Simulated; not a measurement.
# In2Ni2Br6, PBE: a self-consistent calculation at fixed positions

Program: an electronic-structure code (development build), plane waves with its own PAW datasets. The cell is a known structure type with other elements put in, then strained and with its atoms displaced. It was generated, and needn't be a real material.

## Input

Lengths are in Å, energies in eV and positions fractional. Keys for the starting density, mixing and convergence are left out.

```yaml
crystal:
  lattice:
    - [4.274978, -0.077698, 0.014334]
    - [-2.204778, 3.716177, -0.004857]
    - [0.052456, 0.009763, 15.479897]
  atoms:
    - { symbol: In, position: [0.935849, 0.955001, 0.000909] }
    - { symbol: In, position: [0.966083, 0.995956, 0.493616] }
    - { symbol: Ni, position: [0.679308, 0.308849, 0.256292] }
    - { symbol: Ni, position: [0.362574, 0.655809, 0.751607] }
    - { symbol: Br, position: [0.626583, 0.361775, 0.077932] }
    - { symbol: Br, position: [0.36031, 0.663382, 0.585839] }
    - { symbol: Br, position: [0.68797, 0.403061, 0.426893] }
    - { symbol: Br, position: [0.323092, 0.684204, 0.907714] }
    - { symbol: Br, position: [0.921814, 0.935385, 0.256004] }
    - { symbol: Br, position: [0.052499, 0.98141, 0.750187] }
kpoints:
  mp_grid: { grid: [5, 5, 2], shift: [0.0, 0.0, 0.5] }
magnetization:
  spin_polarized: false
scf:
  occupations: { method: fermi_dirac }
  lower_state_search: "off"
hamiltonian:
  pseudopotentials: { kind: paw }
  xc: pbe
basis:
  ecutwfc: 420
```

## Result

- Free energy: -39574.8831 eV per cell, -3957.4883 eV per atom (its zero depends on the PAW datasets)
- Energy extrapolated to zero smearing: -39574.7155 eV per cell
- Valence electrons: 104
- k-points at the start of the run: 25
- Spin: not polarised

Electrons near each atom are the smooth valence density's integral over a sphere (radii in Å: In 1.40, Ni 1.38, Br 1.40). The spheres may overlap, only waves up to 11 Å⁻¹ are summed, and the values aren't ionic charges.

| Atom | Electrons |
|---|---|
| In 1 | 11.47 |
| In 2 | 11.54 |
| Ni 3 | 17.42 |
| Ni 4 | 17.48 |
| Br 5 | 6.18 |
| Br 6 | 6.16 |
| Br 7 | 6.25 |
| Br 8 | 6.17 |
| Br 9 | 6.19 |
| Br 10 | 6.19 |

Long-wave Fourier components of the smooth valence density, as its integral over the cell times exp(-iG·r), in electrons:

| h k l | d, Å | Re | Im |
|---|---|---|---|
| 0 0 1 | 15.480 | -0.99 | 0.45 |
| 0 0 2 | 7.740 | -10.7 | 2.96 |
| 0 0 3 | 5.160 | 0.98 | -1.45 |
| 0 0 4 | 3.870 | 48.3 | -2.63 |
| 1 -1 0 | 3.754 | 5.85 | 3.83 |
| 0 1 0 | 3.675 | 1.79 | 4.73 |
| 1 -1 1 | 3.653 | -29.9 | 3.28 |
| 1 -1 -1 | 3.644 | 29.4 | -4.63 |
| 1 0 0 | 3.637 | -0.59 | 7.80 |
| 0 1 1 | 3.577 | -29.8 | 0.02 |
| 0 1 -1 | 3.575 | 31.1 | 4.54 |
| 1 0 1 | 3.546 | 32.4 | -3.85 |
| 1 0 -1 | 3.535 | -34.0 | 3.44 |
| 1 -1 2 | 3.385 | 22.0 | -2.44 |

This state isn't known to be the ground state.
